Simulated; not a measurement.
# Ir4, a composed functional: a self-consistent calculation at fixed positions

Program: an electronic-structure code (development build), plane waves with its own PAW datasets. The cell is a known structure type with other elements put in, at an estimated volume. It was generated, and needn't be a real material.

## Input

Lengths are in Å, energies in eV and positions fractional. Keys for the starting density, mixing and convergence are left out.

```yaml
crystal:
  lattice:
    - [6.68082197, 0.0, 0.0]
    - [0.0, 6.68082197, 0.0]
    - [0.0, 0.0, 6.68082197]
  atoms:
    - { symbol: Ir, position: [0.03, 0.03, 0.03] }
    - { symbol: Ir, position: [0.47, 0.97, 0.53] }
    - { symbol: Ir, position: [0.53, 0.47, 0.97] }
    - { symbol: Ir, position: [0.97, 0.53, 0.47] }
kpoints:
  mp_grid: { grid: [3, 3, 3], shift: [0.0, 0.0, 0.0] }
magnetization:
  spin_polarized: false
scf:
  occupations: { method: tetrahedron }
  lower_state_search: "off"
hamiltonian:
  pseudopotentials: { kind: paw }
  xc: { exchange: { slater: 0.44, rpw86: 0.56 }, correlation: pbe }
basis:
  ecutwfc: 420
```

## Result

- Free energy: -47242.3997 eV per cell, -11810.5999 eV per atom (its zero depends on the PAW datasets)
- Valence electrons: 68
- k-points at the start of the run: 4
- Spin: not polarised

Electrons near each atom are the smooth valence density's integral over a sphere (radii in Å: Ir 1.40). The spheres may overlap, only waves up to 11 Å⁻¹ are summed, and the values aren't ionic charges.

| Atom | Electrons |
|---|---|
| Ir 1 | 15.19 |
| Ir 2 | 15.19 |
| Ir 3 | 15.19 |
| Ir 4 | 15.19 |

Long-wave Fourier components of the smooth valence density, as its integral over the cell times exp(-iG·r), in electrons:

| h k l | d, Å | Re | Im |
|---|---|---|---|
| 0 1 1 | 4.724 | 0.00 | -9.91 |
| 0 1 -1 | 4.724 | 0.00 | -9.91 |
| 1 0 1 | 4.724 | 0.00 | -9.91 |
| 1 0 -1 | 4.724 | 0.00 | 9.91 |
| 1 1 0 | 4.724 | 0.00 | -9.91 |
| 1 -1 0 | 4.724 | 0.00 | -9.91 |
| 1 1 1 | 3.857 | 45.4 | 0.32 |
| 1 1 -1 | 3.857 | 45.4 | -0.32 |
| 1 -1 1 | 3.857 | 45.4 | -0.32 |
| 1 -1 -1 | 3.857 | 45.4 | 0.32 |
| 0 0 2 | 3.340 | 40.3 | 0.00 |
| 0 2 0 | 3.340 | 40.3 | 0.00 |
| 2 0 0 | 3.340 | 40.3 | 0.00 |
| 0 1 2 | 2.988 | 0.00 | -14.3 |

This state isn't known to be the ground state.
